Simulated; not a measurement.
# F6MnTl2Na, r2SCAN: a self-consistent calculation at fixed positions

Program: an electronic-structure code (development build), plane waves with its own PAW datasets. The cell is a known structure type with other elements put in, then strained and with its atoms displaced. It was generated, and needn't be a real material.

## Input

Lengths are in Å, energies in eV and positions fractional. Keys for the starting density, mixing and convergence are left out.

```yaml
crystal:
  lattice:
    - [0.091146, 5.428432, -0.005346]
    - [5.520379, 0.091146, -0.10212]
    - [2.880518, 2.763703, -4.278747]
  atoms:
    - { symbol: F, position: [0.24683, 0.182208, 0.527484] }
    - { symbol: F, position: [0.78803, 0.757036, 0.445806] }
    - { symbol: Mn, position: [0.006732, 0.983501, 0.001469] }
    - { symbol: Tl, position: [0.730425, 0.259028, 0.518549] }
    - { symbol: Tl, position: [0.309807, 0.755766, 0.465945] }
    - { symbol: F, position: [0.224845, 0.201482, 0.988215] }
    - { symbol: F, position: [0.225349, 0.804818, 0.994683] }
    - { symbol: F, position: [0.808919, 0.795719, 0.978012] }
    - { symbol: F, position: [0.756671, 0.214682, 0.001249] }
    - { symbol: Na, position: [0.482744, 0.487252, 0.99966] }
kpoints:
  mp_grid: { grid: [4, 4, 4], shift: [0.5, 0.0, 0.0] }
magnetization:
  spin_polarized: false
scf:
  occupations: { method: fermi_dirac }
  lower_state_search: "off"
hamiltonian:
  pseudopotentials: { kind: paw }
  xc: r2scan
basis:
  ecutwfc: 500
```

## Result

- Free energy: -33169.9594 eV per cell, -3316.9959 eV per atom (its zero depends on the PAW datasets)
- Energy extrapolated to zero smearing: -33169.8164 eV per cell
- Valence electrons: 92
- k-points at the start of the run: 32
- Spin: not polarised

Electrons near each atom are the smooth valence density's integral over a sphere (radii in Å: F 0.96, Mn 1.40, Tl 1.40, Na 1.40). The spheres may overlap, only waves up to 11 Å⁻¹ are summed, and the values aren't ionic charges.

| Atom | Electrons |
|---|---|
| F 1 | 6.75 |
| F 2 | 6.78 |
| Mn 3 | 19.00 |
| Tl 4 | 11.20 |
| Tl 5 | 11.21 |
| F 6 | 6.89 |
| F 7 | 7.06 |
| F 8 | 6.91 |
| F 9 | 6.81 |
| Na 10 | 8.57 |

Long-wave Fourier components of the smooth valence density, as its integral over the cell times exp(-iG·r), in electrons:

| h k l | d, Å | Re | Im |
|---|---|---|---|
| 0 1 1 | 4.696 | 15.0 | 0.78 |
| 1 0 1 | 4.567 | 12.4 | -1.43 |
| 1 0 0 | 4.563 | 6.32 | -1.18 |
| 0 1 0 | 4.543 | 14.6 | 0.94 |
| 0 0 1 | 4.223 | 14.2 | -0.53 |
| 1 1 1 | 3.934 | 15.1 | 6.12 |
| 1 -1 0 | 3.805 | 14.6 | -6.40 |
| 1 1 2 | 2.917 | 20.9 | -2.79 |
| 1 -1 -1 | 2.862 | 19.0 | -2.18 |
| 1 1 0 | 2.841 | 20.4 | -0.28 |
| 1 -1 1 | 2.793 | 20.2 | -1.01 |
| 0 2 1 | 2.758 | 19.8 | 6.99 |
| 2 0 1 | 2.713 | 18.5 | -3.60 |
| 0 1 2 | 2.545 | 1.31 | -0.52 |

This state isn't known to be the ground state.
